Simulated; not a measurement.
# CsTlSe3, Hartree-Fock: a self-consistent calculation at fixed positions

Program: an electronic-structure code (development build), plane waves with its own PAW datasets. The cell is a known structure type with other elements put in, at an estimated volume. It was generated, and needn't be a real material.

## Input

Lengths are in Å, energies in eV and positions fractional. Keys for the starting density, mixing and convergence are left out.

```yaml
crystal:
  lattice:
    - [5.423819, 0.0, 0.0]
    - [0.0, 5.423819, 0.0]
    - [0.0, 0.0, 5.423819]
  atoms:
    - { symbol: Cs, position: [0.0, 0.0, 0.0] }
    - { symbol: Tl, position: [0.5, 0.5, 0.5] }
    - { symbol: Se, position: [0.0, 0.5, 0.5] }
    - { symbol: Se, position: [0.5, 0.0, 0.5] }
    - { symbol: Se, position: [0.5, 0.5, 0.0] }
kpoints:
  mp_grid: { grid: [2, 2, 2], shift: [0, 0, 0] }
magnetization:
  spin_polarized: false
scf:
  occupations: { method: gaussian, width: 0.0141 }
hamiltonian:
  pseudopotentials: { kind: paw }
  xc: hf
basis:
  ecutwfc: 420
```

## Result

The hybrid ran on the mesh above. Its free energy and density were then corrected to a 4×4×4 mesh, by adding the change that a PBE run showed between the two meshes.

- Free energy: -33203.5039 eV per cell, -6640.7008 eV per atom (its zero depends on the PAW datasets)
- Valence electrons: 70
- k-points at the start of the run: 4
- Spin: not polarised

Electrons near each atom are the smooth valence density's integral over a sphere (radii in Å: Cs 1.40, Tl 1.40, Se 1.40). The spheres may overlap, only waves up to 11 Å⁻¹ are summed, and the values aren't ionic charges.

| Atom | Electrons |
|---|---|
| Cs 1 | 6.64 |
| Tl 2 | 11.30 |
| Se 3 | 14.84 |
| Se 4 | 14.84 |
| Se 5 | 14.84 |

Long-wave Fourier components of the smooth valence density, as its integral over the cell times exp(-iG·r), in electrons:

| h k l | d, Å | Re | Im |
|---|---|---|---|
| 0 0 1 | 5.424 | -18.1 | 0.00 |
| 0 1 0 | 5.424 | -18.1 | 0.00 |
| 1 0 0 | 5.424 | -18.1 | 0.00 |
| 0 1 1 | 3.835 | 0.39 | 0.00 |
| 0 1 -1 | 3.835 | 0.39 | 0.00 |
| 1 0 1 | 3.835 | 0.39 | 0.00 |
| 1 0 -1 | 3.835 | 0.39 | 0.00 |
| 1 1 0 | 3.835 | 0.39 | 0.00 |
| 1 -1 0 | 3.835 | 0.39 | 0.00 |
| 1 1 1 | 3.131 | 29.4 | 0.00 |
| 1 1 -1 | 3.131 | 29.4 | 0.00 |
| 1 -1 1 | 3.131 | 29.4 | 0.00 |
| 1 -1 -1 | 3.131 | 29.4 | 0.00 |
| 0 0 2 | 2.712 | 38.7 | 0.00 |

This state isn't known to be the ground state.
